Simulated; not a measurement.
# Ta4Ge4Y4, r2SCAN: a self-consistent calculation at fixed positions

Program: an electronic-structure code (development build), plane waves with its own PAW datasets. The cell is a known structure type with other elements put in, at an estimated volume. It was generated, and needn't be a real material.

## Input

Lengths are in Å, energies in eV and positions fractional. Keys for the starting density, mixing and convergence are left out.

```yaml
crystal:
  lattice:
    - [7.087741, 0.0, 0.0]
    - [0.0, 4.13309, 0.0]
    - [0.0, 0.0, 8.221901]
  atoms:
    - { symbol: Ta, position: [0.151, 0.25, 0.053] }
    - { symbol: Ta, position: [0.349, 0.75, 0.553] }
    - { symbol: Ta, position: [0.651, 0.25, 0.447] }
    - { symbol: Ta, position: [0.849, 0.75, 0.947] }
    - { symbol: Ge, position: [0.271, 0.25, 0.369] }
    - { symbol: Ge, position: [0.229, 0.75, 0.869] }
    - { symbol: Ge, position: [0.771, 0.25, 0.131] }
    - { symbol: Ge, position: [0.729, 0.75, 0.631] }
    - { symbol: "Y", position: [0.024, 0.25, 0.683] }
    - { symbol: "Y", position: [0.476, 0.75, 0.183] }
    - { symbol: "Y", position: [0.524, 0.25, 0.817] }
    - { symbol: "Y", position: [0.976, 0.75, 0.317] }
kpoints:
  mp_grid: { grid: [3, 4, 3], shift: [0.5, 0.0, 0.5] }
magnetization:
  spin_polarized: false
scf:
  occupations: { method: fermi_dirac }
  lower_state_search: "off"
hamiltonian:
  pseudopotentials: { kind: paw }
  xc: r2scan
basis:
  ecutwfc: 500
```

## Result

- Free energy: -72432.8215 eV per cell, -6036.0685 eV per atom (its zero depends on the PAW datasets)
- Energy extrapolated to zero smearing: -72432.6239 eV per cell
- Valence electrons: 152
- k-points at the start of the run: 12
- Spin: not polarised

Electrons near each atom are the smooth valence density's integral over a sphere (radii in Å: Ta 1.40, Ge 1.40, Y 1.40). The spheres may overlap, only waves up to 11 Å⁻¹ are summed, and the values aren't ionic charges.

| Atom | Electrons |
|---|---|
| Ta 1 | 11.21 |
| Ta 2 | 11.21 |
| Ta 3 | 11.21 |
| Ta 4 | 11.21 |
| Ge 5 | 13.38 |
| Ge 6 | 13.38 |
| Ge 7 | 13.38 |
| Ge 8 | 13.38 |
| Y 9 | 8.98 |
| Y 10 | 8.98 |
| Y 11 | 8.98 |
| Y 12 | 8.98 |

Long-wave Fourier components of the smooth valence density, as its integral over the cell times exp(-iG·r), in electrons:

| h k l | d, Å | Re | Im |
|---|---|---|---|
| 1 0 1 | 5.368 | 13.5 | 0.00 |
| 1 0 -1 | 5.368 | 13.5 | 0.00 |
| 0 0 2 | 4.111 | 5.60 | 0.00 |
| 0 1 1 | 3.693 | -18.6 | 0.00 |
| 0 1 -1 | 3.693 | 18.6 | 0.00 |
| 1 0 2 | 3.556 | 23.6 | 0.00 |
| 1 0 -2 | 3.556 | -23.6 | 0.00 |
| 2 0 0 | 3.544 | -26.9 | 0.00 |
| 1 1 1 | 3.275 | 6.74 | 0.00 |
| 1 1 -1 | 3.275 | 6.74 | 0.00 |
| 1 -1 1 | 3.275 | -6.74 | 0.00 |
| 1 -1 -1 | 3.275 | -6.74 | 0.00 |
| 2 0 1 | 3.254 | 5.16 | 0.00 |
| 2 0 -1 | 3.254 | -5.16 | 0.00 |

This state isn't known to be the ground state.
